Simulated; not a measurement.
# F6K2Ti, RPBE: a self-consistent calculation at fixed positions

Program: an electronic-structure code (development build), plane waves with its own PAW datasets. The cell is a known structure type with other elements put in, at an estimated volume. It was generated, and needn't be a real material.

## Input

Lengths are in Å, energies in eV and positions fractional. Keys for the starting density, mixing and convergence are left out.

```yaml
crystal:
  lattice:
    - [0.0, 4.192417, 4.192417]
    - [4.192417, 0.0, 4.192417]
    - [4.192417, 4.192417, 0.0]
  atoms:
    - { symbol: F, position: [0.76, 0.24, 0.24] }
    - { symbol: F, position: [0.24, 0.76, 0.24] }
    - { symbol: F, position: [0.24, 0.76, 0.76] }
    - { symbol: F, position: [0.76, 0.24, 0.76] }
    - { symbol: F, position: [0.24, 0.24, 0.76] }
    - { symbol: F, position: [0.76, 0.76, 0.24] }
    - { symbol: K, position: [0.25, 0.25, 0.25] }
    - { symbol: K, position: [0.75, 0.75, 0.75] }
    - { symbol: Ti, position: [0.0, 0.0, 0.0], spin: 1.0 }
kpoints:
  mp_grid: { grid: [4, 4, 4], shift: [0.0, 0.0, 0.0] }
magnetization:
  spin_polarized: true
scf:
  occupations: { method: methfessel_paxton, width: 0.261 }
hamiltonian:
  pseudopotentials: { kind: paw }
  xc: rpbe
basis:
  ecutwfc: 420
```

## Result

- Free energy: -10462.5328 eV per cell, -1162.5036 eV per atom (its zero depends on the PAW datasets)
- Energy extrapolated to zero smearing: -10462.5328 eV per cell
- Valence electrons: 72
- k-points at the start of the run: 8
- Spin: collinear, with every site's spin moment under 0.01 μB

Electrons near each atom are the smooth valence density's integral over a sphere (radii in Å: F 0.96, K 1.40, Ti 1.40). The spheres may overlap, only waves up to 11 Å⁻¹ are summed, and the values aren't ionic charges.

| Atom | Electrons |
|---|---|
| F 1 | 6.67 |
| F 2 | 6.67 |
| F 3 | 6.67 |
| F 4 | 6.67 |
| F 5 | 6.67 |
| F 6 | 6.67 |
| K 7 | 7.81 |
| K 8 | 7.81 |
| Ti 9 | 11.21 |

Long-wave Fourier components of the smooth valence density, as the integral over the cell of the density times exp(-iG·r), in electrons:

| h k l | d, Å | Re | Im |
|---|---|---|---|
| 0 0 1 | 4.841 | 11.6 | 0.00 |
| 0 1 0 | 4.841 | 11.6 | 0.00 |
| 1 0 0 | 4.841 | 11.6 | 0.00 |
| 1 1 1 | 4.841 | 11.6 | 0.00 |
| 0 1 1 | 4.192 | 8.54 | 0.00 |
| 1 0 1 | 4.192 | 8.54 | 0.00 |
| 1 1 0 | 4.192 | 8.54 | 0.00 |
| 1 2 1 | 2.965 | 6.27 | 0.00 |
| 2 1 1 | 2.965 | 6.27 | 0.00 |
| 0 1 -1 | 2.965 | 6.27 | 0.00 |
| 1 0 -1 | 2.965 | 6.27 | 0.00 |
| 1 1 2 | 2.965 | 6.27 | 0.00 |
| 1 -1 0 | 2.965 | 6.27 | 0.00 |
| 0 1 2 | 2.528 | 5.51 | 0.00 |

This state isn't known to be the ground state.
